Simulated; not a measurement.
# Fe, PBE: a self-consistent calculation at fixed positions

Program: an electronic-structure code (development build), plane waves with its own PAW datasets. The system is an isolated atom, molecule or cluster in a periodic box.

## Input

Lengths are in Å, energies in eV and positions fractional. Keys for the starting density, mixing and convergence are left out.

```yaml
crystal:
  lattice:
    - [6.769807, 0.0, 0.0]
    - [0.0, 8.80386, 0.0]
    - [0.0, 0.0, 7.020815]
  atoms:
    - { symbol: Fe, position: [0.054627, 0.111508, 0.15689] }
kpoints:
  mp_grid: { grid: [1, 1, 1], shift: [0.0, 0.0, 0.0] }
magnetization:
  spin_polarized: false
scf:
  occupations: { method: fermi_dirac }
  lower_state_search: "off"
hamiltonian:
  pseudopotentials: { kind: paw }
  xc: pbe
basis:
  ecutwfc: 420
```

## Result

- Free energy: -4473.1093 eV per cell, -4473.1093 eV per atom (its zero depends on the PAW datasets)
- Energy extrapolated to zero smearing: -4472.7283 eV per cell
- Valence electrons: 16
- k-points at the start of the run: 1
- Spin: not polarised

Electrons near each atom are the smooth valence density's integral over a sphere (radii in Å: Fe 1.40). The spheres may overlap, only waves up to 11 Å⁻¹ are summed, and the values aren't ionic charges.

| Atom | Electrons |
|---|---|
| Fe 1 | 14.77 |

Long-wave Fourier components of the smooth valence density, as its integral over the cell times exp(-iG·r), in electrons:

| h k l | d, Å | Re | Im |
|---|---|---|---|
| 0 1 0 | 8.804 | 11.6 | -9.80 |
| 0 0 1 | 7.021 | 8.15 | -12.3 |
| 1 0 0 | 6.770 | 13.8 | -4.94 |
| 0 1 1 | 5.489 | -1.63 | -14.0 |
| 0 1 -1 | 5.489 | 13.6 | 3.98 |
| 1 1 0 | 5.367 | 7.07 | -12.2 |
| 1 -1 0 | 5.367 | 13.2 | 4.92 |
| 1 0 1 | 4.873 | 3.29 | -13.3 |
| 1 0 -1 | 4.873 | 11.0 | 8.23 |
| 0 2 0 | 4.402 | 2.26 | -13.2 |
| 1 1 1 | 4.264 | -5.85 | -11.9 |
| 1 1 -1 | 4.264 | 13.2 | -0.77 |
| 1 -1 1 | 4.264 | 10.7 | -7.77 |
| 1 -1 -1 | 4.264 | 2.98 | 12.9 |

This state isn't known to be the ground state.
